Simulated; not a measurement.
# Ga8Na2, a composed functional: a self-consistent calculation at fixed positions

Program: an electronic-structure code (development build), plane waves with its own PAW datasets. The cell is a slab in vacuum. It was generated, and needn't be a real material.

## Input

Lengths are in Å, energies in eV and positions fractional. Keys for the starting density, mixing and convergence are left out.

```yaml
crystal:
  lattice:
    - [6.640742, 0.0, 0.0]
    - [1.512206, -4.04304, 0.0]
    - [0.0, 0.0, 24.44792578]
  atoms:
    - { symbol: Ga, position: [0.647303, 0.196937, 0.43962392] }
    - { symbol: Ga, position: [0.90375, 0.994154, 0.59983868] }
    - { symbol: Ga, position: [0.522914, 0.754983, 0.34767776] }
    - { symbol: Ga, position: [0.794999, 0.609784, 0.51065598] }
    - { symbol: Na, position: [0.254666, 0.909861, 0.47332445] }
    - { symbol: Na, position: [0.479338, 0.830892, 0.65232224] }
    - { symbol: Ga, position: [0.285724, 0.346982, 0.37047673] }
    - { symbol: Ga, position: [0.536612, 0.300711, 0.53351512] }
    - { symbol: Ga, position: [0.841273, 0.547193, 0.40442715] }
    - { symbol: Ga, position: [0.146226, 0.43877, 0.57818168] }
kpoints:
  mp_grid: { grid: [3, 5, 1], shift: [0.5, 0.5, 0.0] }
magnetization:
  spin_polarized: false
scf:
  occupations: { method: fermi_dirac }
  lower_state_search: "off"
hamiltonian:
  pseudopotentials: { kind: paw }
  xc: { exchange: r2scan, correlation: pbe }
efield:
  axis: 3
  dipole_correction: true
basis:
  ecutwfc: 500
```

## Result

- Free energy: -33292.1227 eV per cell, -3329.2123 eV per atom (its zero depends on the PAW datasets)
- Energy extrapolated to zero smearing: -33292.0687 eV per cell
- Valence electrons: 122
- k-points at the start of the run: 8
- Spin: not polarised

Electrons near each atom are the smooth valence density's integral over a sphere (radii in Å: Ga 1.40, Na 1.40). The spheres may overlap, only waves up to 11 Å⁻¹ are summed, and the values aren't ionic charges.

| Atom | Electrons |
|---|---|
| Ga 1 | 12.03 |
| Ga 2 | 11.80 |
| Ga 3 | 11.87 |
| Ga 4 | 11.92 |
| Na 5 | 8.18 |
| Na 6 | 8.10 |
| Ga 7 | 11.78 |
| Ga 8 | 12.02 |
| Ga 9 | 12.03 |
| Ga 10 | 11.91 |

Long-wave Fourier components of the smooth valence density, as its integral over the cell times exp(-iG·r), in electrons:

| h k l | d, Å | Re | Im |
|---|---|---|---|
| 0 0 1 | 24.448 | -100 | -9.01 |
| 0 0 2 | 12.224 | 49.2 | 10.2 |
| 0 0 3 | 8.149 | 0.26 | -2.27 |
| 1 0 0 | 6.220 | -14.3 | 11.6 |
| 0 0 4 | 6.112 | -23.7 | -8.69 |
| 1 0 1 | 6.028 | 9.09 | -1.50 |
| 1 0 -1 | 6.028 | 7.60 | -23.1 |
| 1 0 2 | 5.543 | 0.32 | -2.24 |
| 1 0 -2 | 5.543 | 6.09 | 28.8 |
| 1 0 3 | 4.944 | -1.06 | 0.14 |
| 1 0 -3 | 4.944 | -13.8 | -24.5 |
| 0 0 5 | 4.890 | 18.6 | 14.7 |
| 1 0 4 | 4.359 | -11.5 | 3.29 |
| 1 0 -4 | 4.359 | 7.16 | 12.2 |

This state isn't known to be the ground state.
